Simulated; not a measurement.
# P2CaCo2, r2SCAN: a self-consistent calculation at fixed positions

Program: an electronic-structure code (development build), plane waves with its own PAW datasets. The cell is a known structure type with other elements put in, at an estimated volume. It was generated, and needn't be a real material.

## Input

Lengths are in Å, energies in eV and positions fractional. Keys for the starting density, mixing and convergence are left out.

```yaml
crystal:
  lattice:
    - [0.0, 3.662244, 0.0]
    - [3.662244, 0.0, 0.0]
    - [1.831122, 1.831122, -5.603408]
  atoms:
    - { symbol: P, position: [0.3525, 0.3525, 0.295] }
    - { symbol: P, position: [0.6475, 0.6475, 0.705] }
    - { symbol: Ca, position: [0.0, 0.0, 0.0] }
    - { symbol: Co, position: [0.75, 0.25, 0.5] }
    - { symbol: Co, position: [0.25, 0.75, 0.5] }
kpoints:
  mp_grid: { grid: [5, 5, 3], shift: [0.5, 0.5, 0.5] }
magnetization:
  spin_polarized: false
scf:
  occupations: { method: cold, width: 0.0177 }
  lower_state_search: "off"
hamiltonian:
  pseudopotentials: { kind: paw }
  xc: r2scan
basis:
  ecutwfc: 500
```

## Result

- Free energy: -13607.1804 eV per cell, -2721.4361 eV per atom (its zero depends on the PAW datasets)
- Energy extrapolated to zero smearing: -13607.1804 eV per cell
- Valence electrons: 54
- k-points at the start of the run: 24
- Spin: not polarised

Electrons near each atom are the smooth valence density's integral over a sphere (radii in Å: P 1.39, Ca 1.40, Co 1.39). The spheres may overlap, only waves up to 11 Å⁻¹ are summed, and the values aren't ionic charges.

| Atom | Electrons |
|---|---|
| P 1 | 5.29 |
| P 2 | 5.29 |
| Ca 3 | 8.41 |
| Co 4 | 17.63 |
| Co 5 | 17.63 |

Long-wave Fourier components of the smooth valence density, as its integral over the cell times exp(-iG·r), in electrons:

| h k l | d, Å | Re | Im |
|---|---|---|---|
| 0 0 1 | 5.603 | -25.0 | 0.00 |
| 0 1 0 | 3.481 | 3.41 | 0.00 |
| 0 1 1 | 3.481 | 3.41 | 0.00 |
| 1 0 0 | 3.481 | 3.41 | 0.00 |
| 1 0 1 | 3.481 | 3.41 | 0.00 |
| 0 0 2 | 2.802 | 26.9 | 0.00 |
| 0 1 2 | 2.615 | 7.23 | 0.00 |
| 0 1 -1 | 2.615 | 7.23 | 0.00 |
| 1 0 2 | 2.615 | 7.23 | 0.00 |
| 1 0 -1 | 2.615 | 7.23 | 0.00 |
| 1 1 1 | 2.590 | -15.9 | 0.00 |
| 1 -1 0 | 2.590 | -15.9 | 0.00 |
| 1 1 0 | 2.351 | 25.7 | 0.00 |
| 1 1 2 | 2.351 | 25.7 | 0.00 |

This state isn't known to be the ground state.
